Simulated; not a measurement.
# Ag3Ca3As3, PBE: a self-consistent calculation at fixed positions

Program: an electronic-structure code (development build), plane waves with its own PAW datasets. The cell is strained, with displaced atoms. It was generated, and needn't be a real material.

## Input

Lengths are in Å, energies in eV and positions fractional. Keys for the starting density, mixing and convergence are left out.

```yaml
crystal:
  lattice:
    - [7.337294, -0.009731, 0.028335]
    - [-3.677074, 6.322624, -0.053291]
    - [0.016795, -0.026777, 4.332646]
  atoms:
    - { symbol: Ag, position: [0.232475, 0.97711, 0.027208] }
    - { symbol: Ag, position: [0.713578, 0.738529, 0.978894] }
    - { symbol: Ag, position: [0.999945, 0.237496, 0.984589] }
    - { symbol: Ca, position: [0.614844, 0.042844, 0.478067] }
    - { symbol: Ca, position: [0.357641, 0.402481, 0.538129] }
    - { symbol: Ca, position: [0.991023, 0.574985, 0.52165] }
    - { symbol: As, position: [0.323484, 0.681339, 0.01198] }
    - { symbol: As, position: [0.655606, 0.334955, 0.020899] }
    - { symbol: As, position: [0.9775, 0.987957, 0.54593] }
kpoints:
  mp_grid: { grid: [3, 3, 4], shift: [0.5, 0.5, 0.0] }
magnetization:
  spin_polarized: false
scf:
  occupations: { method: fermi_dirac, width: 0.0195 }
  lower_state_search: "off"
hamiltonian:
  pseudopotentials: { kind: paw }
  xc: pbe
basis:
  ecutwfc: 420
```

## Result

- Free energy: -42797.0647 eV per cell, -4755.2294 eV per atom (its zero depends on the PAW datasets)
- Energy extrapolated to zero smearing: -42797.0647 eV per cell
- Valence electrons: 132
- k-points at the start of the run: 19
- Spin: not polarised

Electrons near each atom are the smooth valence density's integral over a sphere (radii in Å: Ag 1.40, Ca 1.40, As 1.40). The spheres may overlap, only waves up to 11 Å⁻¹ are summed, and the values aren't ionic charges.

| Atom | Electrons |
|---|---|
| Ag 1 | 18.04 |
| Ag 2 | 18.06 |
| Ag 3 | 18.09 |
| Ca 4 | 8.49 |
| Ca 5 | 8.46 |
| Ca 6 | 8.46 |
| As 7 | 14.14 |
| As 8 | 14.08 |
| As 9 | 14.12 |

Long-wave Fourier components of the smooth valence density, as the integral over the cell of the density times exp(-iG·r), in electrons:

| h k l | d, Å | Re | Im |
|---|---|---|---|
| 1 -1 0 | 6.352 | 10.1 | 3.62 |
| 1 0 0 | 6.338 | 11.8 | 0.16 |
| 0 1 0 | 6.317 | 11.8 | 0.87 |
| 0 0 1 | 4.332 | 37.2 | 3.57 |
| 2 -1 0 | 3.669 | 9.58 | 17.3 |
| 1 -2 0 | 3.657 | 9.28 | -13.6 |
| 1 1 0 | 3.648 | 15.8 | -15.0 |
| 1 -1 1 | 3.601 | -7.47 | 6.85 |
| 0 1 -1 | 3.594 | -1.97 | 5.11 |
| 1 0 1 | 3.577 | -9.60 | 3.42 |
| 1 0 -1 | 3.576 | -4.67 | -7.83 |
| 1 -1 -1 | 3.558 | 1.65 | -8.94 |
| 0 1 1 | 3.553 | -3.27 | 3.06 |
| 2 -2 0 | 3.176 | -0.68 | 9.94 |

This state isn't known to be the ground state.
